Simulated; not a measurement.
# W4Al4B4, a composed functional: a self-consistent calculation at fixed positions

Program: an electronic-structure code (development build), plane waves with its own PAW datasets. The cell is a slab in vacuum. It was generated, and needn't be a real material.

## Input

Lengths are in Å, energies in eV and positions fractional. Keys for the starting density, mixing and convergence are left out.

```yaml
crystal:
  lattice:
    - [14.042083, 0.0, 0.0]
    - [0.000505, -3.135807, 0.0]
    - [0.0, 0.0, 10.905411]
  atoms:
    - { symbol: W, position: [0.659148, 0.769887, 0.078012] }
    - { symbol: W, position: [0.156146, 0.752347, 0.223251] }
    - { symbol: W, position: [0.850518, 0.272008, 0.052774] }
    - { symbol: W, position: [0.33283, 0.263006, 0.218327] }
    - { symbol: Al, position: [0.053805, 0.260656, 0.06664] }
    - { symbol: Al, position: [0.554787, 0.27266, 0.223976] }
    - { symbol: Al, position: [0.443265, 0.708096, 0.065156] }
    - { symbol: Al, position: [0.940951, 0.755368, 0.214731] }
    - { symbol: B, position: [0.222553, 0.243638, 0.066928] }
    - { symbol: B, position: [0.72369, 0.242101, 0.228851] }
    - { symbol: B, position: [0.277536, 0.744174, 0.08428] }
    - { symbol: B, position: [0.795939, 0.705808, 0.223977] }
kpoints:
  mp_grid: { grid: [2, 6, 1], shift: [0.0, 0.5, 0.0] }
magnetization:
  spin_polarized: false
scf:
  occupations: { method: fermi_dirac }
  lower_state_search: "off"
hamiltonian:
  pseudopotentials: { kind: paw }
  xc: { exchange: pbe, correlation: none }
basis:
  ecutwfc: 420
```

## Result

- Free energy: -43737.9986 eV per cell, -3644.8332 eV per atom (its zero depends on the PAW datasets)
- Energy extrapolated to zero smearing: -43737.7442 eV per cell
- Valence electrons: 80
- k-points at the start of the run: 6
- Spin: not polarised

Electrons near each atom are the smooth valence density's integral over a sphere (radii in Å: W 1.40, Al 1.40, B 1.15). The spheres may overlap, only waves up to 11 Å⁻¹ are summed, and the values aren't ionic charges.

| Atom | Electrons |
|---|---|
| W 1 | 12.18 |
| W 2 | 12.24 |
| W 3 | 12.14 |
| W 4 | 12.36 |
| Al 5 | 2.10 |
| Al 6 | 2.06 |
| Al 7 | 2.03 |
| Al 8 | 2.26 |
| B 9 | 3.00 |
| B 10 | 2.78 |
| B 11 | 3.21 |
| B 12 | 2.90 |

Long-wave Fourier components of the smooth valence density, as its integral over the cell times exp(-iG·r), in electrons:

| h k l | d, Å | Re | Im |
|---|---|---|---|
| 1 0 0 | 14.042 | 1.85 | -0.69 |
| 0 0 1 | 10.905 | 40.6 | -52.0 |
| 1 0 1 | 8.613 | -7.93 | 9.82 |
| 1 0 -1 | 8.613 | 10.3 | 10.3 |
| 2 0 0 | 7.021 | -22.5 | 0.53 |
| 2 0 1 | 5.903 | -12.2 | 17.4 |
| 2 0 -1 | 5.903 | -9.46 | -14.4 |
| 0 0 2 | 5.453 | -8.63 | -33.9 |
| 1 0 2 | 5.083 | 4.57 | 21.4 |
| 1 0 -2 | 5.083 | -2.64 | 19.8 |
| 3 0 0 | 4.681 | -0.03 | 3.43 |
| 2 0 2 | 4.306 | 3.36 | 12.9 |
| 2 0 -2 | 4.306 | 5.29 | -7.55 |
| 3 0 1 | 4.301 | -0.29 | 4.14 |

This state isn't known to be the ground state.
